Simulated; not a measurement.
# AgTe, PBEsol: a self-consistent calculation at fixed positions

Program: an electronic-structure code (development build), plane waves with its own PAW datasets. The system is an isolated atom, molecule or cluster in a periodic box.

## Input

Lengths are in Å, energies in eV and positions fractional. Keys for the starting density, mixing and convergence are left out.

```yaml
crystal:
  lattice:
    - [12.226813, 0.0, 0.0]
    - [0.0, 13.353264, 0.0]
    - [0.0, 0.0, 9.749339]
  atoms:
    - { symbol: Ag, position: [0.616381, 0.566176, 0.500736] }
    - { symbol: Te, position: [0.412824, 0.453228, 0.51537] }
kpoints:
  mp_grid: { grid: [1, 1, 1], shift: [0.0, 0.0, 0.0] }
magnetization:
  spin_polarized: false
scf:
  occupations: { method: fermi_dirac, width: 0.0113 }
  lower_state_search: "off"
hamiltonian:
  pseudopotentials: { kind: paw }
  xc: pbesol
basis:
  ecutwfc: 420
```

## Result

- Free energy: -14419.6838 eV per cell, -7209.8419 eV per atom (its zero depends on the PAW datasets)
- Energy extrapolated to zero smearing: -14419.6711 eV per cell
- Valence electrons: 35
- k-points at the start of the run: 1
- Spin: not polarised

Electrons near each atom are the smooth valence density's integral over a sphere (radii in Å: Ag 1.40, Te 1.40). The spheres may overlap, only waves up to 11 Å⁻¹ are summed, and the values aren't ionic charges.

| Atom | Electrons |
|---|---|
| Ag 1 | 17.80 |
| Te 2 | 13.88 |

Long-wave Fourier components of the smooth valence density, as its integral over the cell times exp(-iG·r), in electrons:

| h k l | d, Å | Re | Im |
|---|---|---|---|
| 0 1 0 | 13.353 | -31.8 | 2.87 |
| 1 0 0 | 12.227 | -27.0 | 4.09 |
| 0 0 1 | 9.749 | -33.1 | 1.55 |
| 1 1 0 | 9.018 | 17.6 | -5.09 |
| 1 -1 0 | 9.018 | 31.5 | -1.76 |
| 0 1 1 | 7.874 | 30.5 | -4.30 |
| 0 1 -1 | 7.874 | 29.7 | -1.44 |
| 1 0 1 | 7.623 | 26.2 | -5.40 |
| 1 0 -1 | 7.623 | 24.9 | -2.87 |
| 0 2 0 | 6.677 | 23.4 | -4.85 |
| 1 1 1 | 6.620 | -17.5 | 6.11 |
| 1 1 -1 | 6.620 | -15.7 | 4.22 |
| 1 -1 1 | 6.620 | -30.2 | 3.18 |
| 1 -1 -1 | 6.620 | -29.6 | 0.39 |

This state isn't known to be the ground state.
